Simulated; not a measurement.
# AuI4, PBE: a self-consistent calculation at fixed positions

Program: an electronic-structure code (development build), plane waves with its own PAW datasets. The system is an isolated atom, molecule or cluster in a periodic box.

## Input

Lengths are in Å, energies in eV and positions fractional. Keys for the starting density, mixing and convergence are left out.

```yaml
crystal:
  lattice:
    - [14.911282, 0.0, 0.0]
    - [0.0, 14.911282, 0.0]
    - [0.0, 0.0, 14.911282]
  atoms:
    - { symbol: Au, position: [0.5, 0.5, 0.5] }
    - { symbol: I, position: [0.608348624, 0.608348624, 0.608348624] }
    - { symbol: I, position: [0.608348624, 0.391651376, 0.391651376] }
    - { symbol: I, position: [0.391651376, 0.608348624, 0.391651376] }
    - { symbol: I, position: [0.391651376, 0.391651376, 0.608348624] }
kpoints:
  mp_grid: { grid: [1, 1, 1], shift: [0.0, 0.0, 0.0] }
magnetization:
  spin_polarized: true
scf:
  occupations: { method: fermi_dirac }
hamiltonian:
  pseudopotentials: { kind: paw }
  xc: pbe
basis:
  ecutwfc: 420
```

## Result

- Free energy: -43199.0190 eV per cell, -8639.8038 eV per atom (its zero depends on the PAW datasets)
- Energy extrapolated to zero smearing: -43198.8362 eV per cell
- Valence electrons: 87
- k-points at the start of the run: 1
- Spin: collinear
- Total spin moment of the cell: about 2.2 μB

Electrons near each atom are the smooth valence density's integral over a sphere (radii in Å: Au 1.40, I 1.40). The spheres may overlap, only waves up to 11 Å⁻¹ are summed, and the values aren't ionic charges. The spin moments are the program's own, from other spheres that don't overlap.

| Atom | Electrons | Spin moment, μB |
|---|---|---|
| Au 1 | 17.62 | 0.36 |
| I 2 | 14.95 | 0.27 |
| I 3 | 14.95 | 0.27 |
| I 4 | 14.95 | 0.27 |
| I 5 | 14.95 | 0.27 |

Long-wave Fourier components of the smooth valence density, as its integral over the cell times exp(-iG·r), in electrons:

| h k l | d, Å | Re | Im |
|---|---|---|---|
| 0 0 1 | 14.911 | -70.1 | 0.00 |
| 0 1 0 | 14.911 | -70.1 | 0.00 |
| 1 0 0 | 14.911 | -70.1 | 0.00 |
| 0 1 1 | 10.544 | 57.2 | 0.00 |
| 0 1 -1 | 10.544 | 57.2 | 0.00 |
| 1 0 1 | 10.544 | 57.2 | 0.00 |
| 1 0 -1 | 10.544 | 57.2 | 0.00 |
| 1 1 0 | 10.544 | 57.2 | 0.00 |
| 1 -1 0 | 10.544 | 57.2 | 0.00 |
| 1 1 1 | 8.609 | -47.3 | -15.6 |
| 1 1 -1 | 8.609 | -47.3 | 15.6 |
| 1 -1 1 | 8.609 | -47.3 | 15.6 |
| 1 -1 -1 | 8.609 | -47.3 | -15.6 |
| 0 0 2 | 7.456 | 30.2 | 0.00 |

This state isn't known to be the ground state.
